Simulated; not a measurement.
# Ag2As, r2SCAN: a self-consistent calculation at fixed positions

Program: an electronic-structure code (development build), plane waves with its own PAW datasets. The cell is a known structure type with other elements put in, then strained and with its atoms displaced. It was generated, and needn't be a real material.

## Input

Lengths are in Å, energies in eV and positions fractional. Keys for the starting density, mixing and convergence are left out.

```yaml
crystal:
  lattice:
    - [0.133556, 3.114826, 3.2858]
    - [3.194785, 0.059077, 3.36028]
    - [3.161534, 3.156055, 0.092327]
  atoms:
    - { symbol: Ag, position: [0.263322, 0.240103, 0.22467] }
    - { symbol: Ag, position: [0.006294, 0.982677, 0.019536] }
    - { symbol: As, position: [0.521409, 0.492017, 0.477697] }
kpoints:
  mp_grid: { grid: [5, 5, 5], shift: [0.0, 0.5, 0.0] }
magnetization:
  spin_polarized: false
scf:
  occupations: { method: methfessel_paxton, width: 0.1872 }
  lower_state_search: "off"
hamiltonian:
  pseudopotentials: { kind: paw }
  xc: r2scan
basis:
  ecutwfc: 500
```

## Result

- Free energy: -20071.7023 eV per cell, -6690.5674 eV per atom (its zero depends on the PAW datasets)
- Energy extrapolated to zero smearing: -20071.7029 eV per cell
- Valence electrons: 53
- k-points at the start of the run: 63
- Spin: not polarised

Electrons near each atom are the smooth valence density's integral over a sphere (radii in Å: Ag 1.40, As 1.40). The spheres may overlap, only waves up to 11 Å⁻¹ are summed, and the values aren't ionic charges.

| Atom | Electrons |
|---|---|
| Ag 1 | 18.17 |
| Ag 2 | 18.01 |
| As 3 | 13.86 |

Long-wave Fourier components of the smooth valence density, as its integral over the cell times exp(-iG·r), in electrons:

| h k l | d, Å | Re | Im |
|---|---|---|---|
| 1 1 1 | 3.760 | 1.09 | 12.9 |
| 0 1 0 | 3.664 | 3.85 | -13.2 |
| 0 0 1 | 3.621 | 5.28 | -17.3 |
| 1 0 0 | 3.554 | 1.91 | -13.0 |
| 1 1 0 | 3.273 | 10.5 | 0.34 |
| 0 1 1 | 3.107 | 10.4 | -1.10 |
| 1 0 1 | 3.105 | 10.1 | -3.02 |
| 1 2 1 | 2.315 | 27.9 | 3.41 |
| 2 1 1 | 2.257 | 27.4 | -1.00 |
| 0 1 -1 | 2.248 | 27.0 | 0.58 |
| 1 1 2 | 2.232 | 26.5 | 2.66 |
| 1 0 -1 | 2.197 | 26.1 | -3.58 |
| 1 -1 0 | 2.162 | 25.9 | -4.12 |
| 2 2 1 | 1.993 | 2.25 | -7.90 |

This state isn't known to be the ground state.
